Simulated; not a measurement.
# Ce4Pt4In4, r2SCAN: a self-consistent calculation at fixed positions

Program: an electronic-structure code (development build), plane waves with its own PAW datasets. The cell is a slab in vacuum. It was generated, and needn't be a real material.

## Input

Lengths are in Å, energies in eV and positions fractional. Keys for the starting density, mixing and convergence are left out.

```yaml
crystal:
  lattice:
    - [7.867723, 0.0, 0.0]
    - [-0.03508, 8.025691, 0.0]
    - [0.0, 0.0, 14.294615]
  atoms:
    - { symbol: Ce, position: [0.493617, 0.186528, 0.264605] }
    - { symbol: Ce, position: [0.523628, 0.812231, 0.088619] }
    - { symbol: Ce, position: [0.009963, 0.716671, 0.080708] }
    - { symbol: Ce, position: [0.981749, 0.318035, 0.244762] }
    - { symbol: Pt, position: [0.676965, 0.588525, 0.244123] }
    - { symbol: Pt, position: [0.315459, 0.431434, 0.078513] }
    - { symbol: Pt, position: [0.805811, 0.064209, 0.087015] }
    - { symbol: Pt, position: [0.200426, 0.905108, 0.258034] }
    - { symbol: In, position: [0.822539, 0.902977, 0.249474] }
    - { symbol: In, position: [0.19669, 0.11146, 0.090939] }
    - { symbol: In, position: [0.690521, 0.431619, 0.080517] }
    - { symbol: In, position: [0.325401, 0.602837, 0.272714] }
kpoints:
  mp_grid: { grid: [3, 3, 1], shift: [0.0, 0.0, 0.0] }
magnetization:
  spin_polarized: false
scf:
  occupations: { method: cold, width: 0.0394 }
  lower_state_search: standard
hamiltonian:
  pseudopotentials: { kind: paw }
  xc: r2scan
basis:
  ecutwfc: 500
```

## Result

- Free energy: -98951.8660 eV per cell, -8245.9888 eV per atom (its zero depends on the PAW datasets)
- Energy extrapolated to zero smearing: -98951.8644 eV per cell
- Valence electrons: 172
- k-points at the start of the run: 5
- Spin: not polarised

Electrons near each atom are the smooth valence density's integral over a sphere (radii in Å: Ce 1.40, Pt 1.40, In 1.40). The spheres may overlap, only waves up to 11 Å⁻¹ are summed, and the values aren't ionic charges.

| Atom | Electrons |
|---|---|
| Ce 1 | 9.18 |
| Ce 2 | 9.22 |
| Ce 3 | 9.19 |
| Ce 4 | 9.19 |
| Pt 5 | 16.93 |
| Pt 6 | 16.80 |
| Pt 7 | 16.88 |
| Pt 8 | 16.86 |
| In 9 | 11.51 |
| In 10 | 11.45 |
| In 11 | 11.46 |
| In 12 | 11.44 |

Long-wave Fourier components of the smooth valence density, as the integral over the cell of the density times exp(-iG·r), in electrons:

| h k l | d, Å | Re | Im |
|---|---|---|---|
| 0 0 1 | 14.295 | 69.2 | -125 |
| 0 1 0 | 8.026 | -0.17 | 6.77 |
| 1 0 0 | 7.868 | -3.79 | 1.01 |
| 0 0 2 | 7.147 | -38.0 | -61.4 |
| 0 1 1 | 6.998 | 9.33 | -8.37 |
| 0 1 -1 | 6.998 | -11.3 | -5.99 |
| 1 0 1 | 6.893 | 0.93 | 6.63 |
| 1 0 -1 | 6.893 | -0.44 | 0.83 |
| 1 -1 0 | 5.631 | 24.4 | 1.79 |
| 1 1 0 | 5.606 | 21.3 | 0.32 |
| 0 1 2 | 5.338 | -10.3 | -18.3 |
| 0 1 -2 | 5.338 | 5.39 | -16.5 |
| 1 0 2 | 5.290 | 7.58 | -1.67 |
| 1 0 -2 | 5.290 | -5.09 | 1.56 |

This state isn't known to be the ground state. Spin polarisation was switched off, and a magnetic state may lie much lower.
